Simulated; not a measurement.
# YGa4Ti2, PBE0: a self-consistent calculation at fixed positions

Program: an electronic-structure code (development build), plane waves with its own PAW datasets. The cell is strained, with displaced atoms. It was generated, and needn't be a real material.

## Input

Lengths are in Å, energies in eV and positions fractional. Keys for the starting density, mixing and convergence are left out.

```yaml
crystal:
  lattice:
    - [-3.380532, 3.352429, 2.767621]
    - [3.37753, -3.371694, 2.787526]
    - [3.227655, 3.218818, -2.7912]
  atoms:
    - { symbol: "Y", position: [0.019038, 0.015432, 0.012167] }
    - { symbol: Ga, position: [0.282804, 0.287383, 0.603851] }
    - { symbol: Ga, position: [0.297486, 0.671775, 0.98449] }
    - { symbol: Ga, position: [0.717054, 0.718727, 0.461986] }
    - { symbol: Ga, position: [0.697976, 0.299784, 0.996504] }
    - { symbol: Ti, position: [0.74428, 0.23881, 0.487373] }
    - { symbol: Ti, position: [0.273099, 0.743493, 0.521595] }
kpoints:
  mp_grid: { grid: [3, 3, 2], shift: [0, 0, 0] }
magnetization:
  spin_polarized: false
scf:
  occupations: { method: methfessel_paxton, width: 0.0256 }
hamiltonian:
  pseudopotentials: { kind: paw }
  xc: pbe0
basis:
  ecutwfc: 420
```

## Result

The hybrid ran on the mesh above. Its free energy and density were then corrected to a 4×4×4 mesh, by adding the change that a PBE run showed between the two meshes.

- Free energy: -23986.4226 eV per cell, -3426.6318 eV per atom (its zero depends on the PAW datasets)
- Valence electrons: 87
- k-points at the start of the run: 10
- Spin: not polarised

Electrons near each atom are the smooth valence density's integral over a sphere (radii in Å: Y 1.40, Ga 1.40, Ti 1.40). The spheres may overlap, only waves up to 11 Å⁻¹ are summed, and the values aren't ionic charges.

| Atom | Electrons |
|---|---|
| Y 1 | 9.00 |
| Ga 2 | 12.34 |
| Ga 3 | 12.27 |
| Ga 4 | 12.26 |
| Ga 5 | 12.23 |
| Ti 6 | 10.92 |
| Ti 7 | 10.94 |

Long-wave Fourier components of the smooth valence density, as its integral over the cell times exp(-iG·r), in electrons:

| h k l | d, Å | Re | Im |
|---|---|---|---|
| 1 -1 0 | 4.767 | -5.79 | 3.65 |
| 0 0 1 | 4.550 | -8.69 | 5.30 |
| 0 1 -1 | 4.256 | -3.31 | -1.16 |
| 1 0 -1 | 4.253 | -5.21 | -1.01 |
| 0 1 0 | 4.247 | -5.28 | -1.35 |
| 1 0 0 | 4.226 | -5.27 | -0.89 |
| 1 -1 -1 | 3.300 | -9.31 | -2.97 |
| 1 -1 1 | 3.283 | -11.0 | 0.76 |
| 1 1 -1 | 2.777 | 26.1 | 2.98 |
| 1 -2 0 | 2.645 | 16.4 | -2.43 |
| 1 -2 1 | 2.643 | 13.5 | -0.53 |
| 2 -1 -1 | 2.641 | 14.3 | -2.87 |
| 2 -1 0 | 2.630 | 17.5 | -1.93 |
| 1 0 -2 | 2.572 | 9.08 | 5.02 |

This state isn't known to be the ground state.
